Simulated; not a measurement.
# SrO6PSe, PBE: a self-consistent calculation at fixed positions

Program: an electronic-structure code (development build), plane waves with its own PAW datasets. The cell is a known structure type with other elements put in, at an estimated volume. It was generated, and needn't be a real material.

## Input

Lengths are in Å, energies in eV and positions fractional. Keys for the starting density, mixing and convergence are left out.

```yaml
crystal:
  lattice:
    - [2.452328, 4.247556, 0.0]
    - [-2.452328, 4.247556, 0.0]
    - [0.0, 0.0, 5.232183]
  atoms:
    - { symbol: Sr, position: [0.0, 0.0, 0.0] }
    - { symbol: O, position: [0.38, 0.625, 0.3111] }
    - { symbol: O, position: [0.995, 0.38, 0.3111] }
    - { symbol: O, position: [0.625, 0.995, 0.3111] }
    - { symbol: O, position: [0.995, 0.625, 0.6889] }
    - { symbol: O, position: [0.625, 0.38, 0.6889] }
    - { symbol: O, position: [0.38, 0.995, 0.6889] }
    - { symbol: P, position: [0.6667, 0.6666, 0.5] }
    - { symbol: Se, position: [0.3333, 0.3334, 0.5] }
kpoints:
  mp_grid: { grid: [4, 4, 4], shift: [0.0, 0.0, 0.0] }
magnetization:
  spin_polarized: false
scf:
  occupations: { method: fermi_dirac }
  lower_state_search: "off"
hamiltonian:
  pseudopotentials: { kind: paw }
  xc: pbe
basis:
  ecutwfc: 420
```

## Result

- Free energy: -13172.3320 eV per cell, -1463.5924 eV per atom (its zero depends on the PAW datasets)
- Energy extrapolated to zero smearing: -13172.2771 eV per cell
- Valence electrons: 67
- k-points at the start of the run: 24
- Spin: not polarised

Electrons near each atom are the smooth valence density's integral over a sphere (radii in Å: Sr 1.40, O 0.95, P 1.39, Se 1.40). The spheres may overlap, only waves up to 11 Å⁻¹ are summed, and the values aren't ionic charges.

| Atom | Electrons |
|---|---|
| Sr 1 | 8.10 |
| O 2 | 5.79 |
| O 3 | 5.79 |
| O 4 | 5.79 |
| O 5 | 5.79 |
| O 6 | 5.79 |
| O 7 | 5.79 |
| P 8 | 6.82 |
| Se 9 | 17.04 |

Long-wave Fourier components of the smooth valence density, as its integral over the cell times exp(-iG·r), in electrons:

| h k l | d, Å | Re | Im |
|---|---|---|---|
| 0 0 1 | 5.232 | -21.8 | 0.00 |
| 0 1 0 | 4.248 | -5.65 | -7.99 |
| 1 0 0 | 4.248 | -5.64 | -8.00 |
| 1 1 0 | 4.248 | -5.64 | 8.00 |
| 0 1 1 | 3.298 | 13.2 | 7.93 |
| 0 1 -1 | 3.298 | 13.2 | 7.93 |
| 1 1 1 | 3.298 | 13.1 | -7.93 |
| 1 1 -1 | 3.298 | 13.1 | -7.93 |
| 1 0 1 | 3.298 | 13.1 | 7.93 |
| 1 0 -1 | 3.298 | 13.1 | 7.93 |
| 0 0 2 | 2.616 | -2.84 | 0.00 |
| 1 2 0 | 2.452 | 2.84 | -0.01 |
| 1 -1 0 | 2.452 | 2.84 | 0.01 |
| 2 1 0 | 2.452 | 2.84 | 0.00 |

This state isn't known to be the ground state.
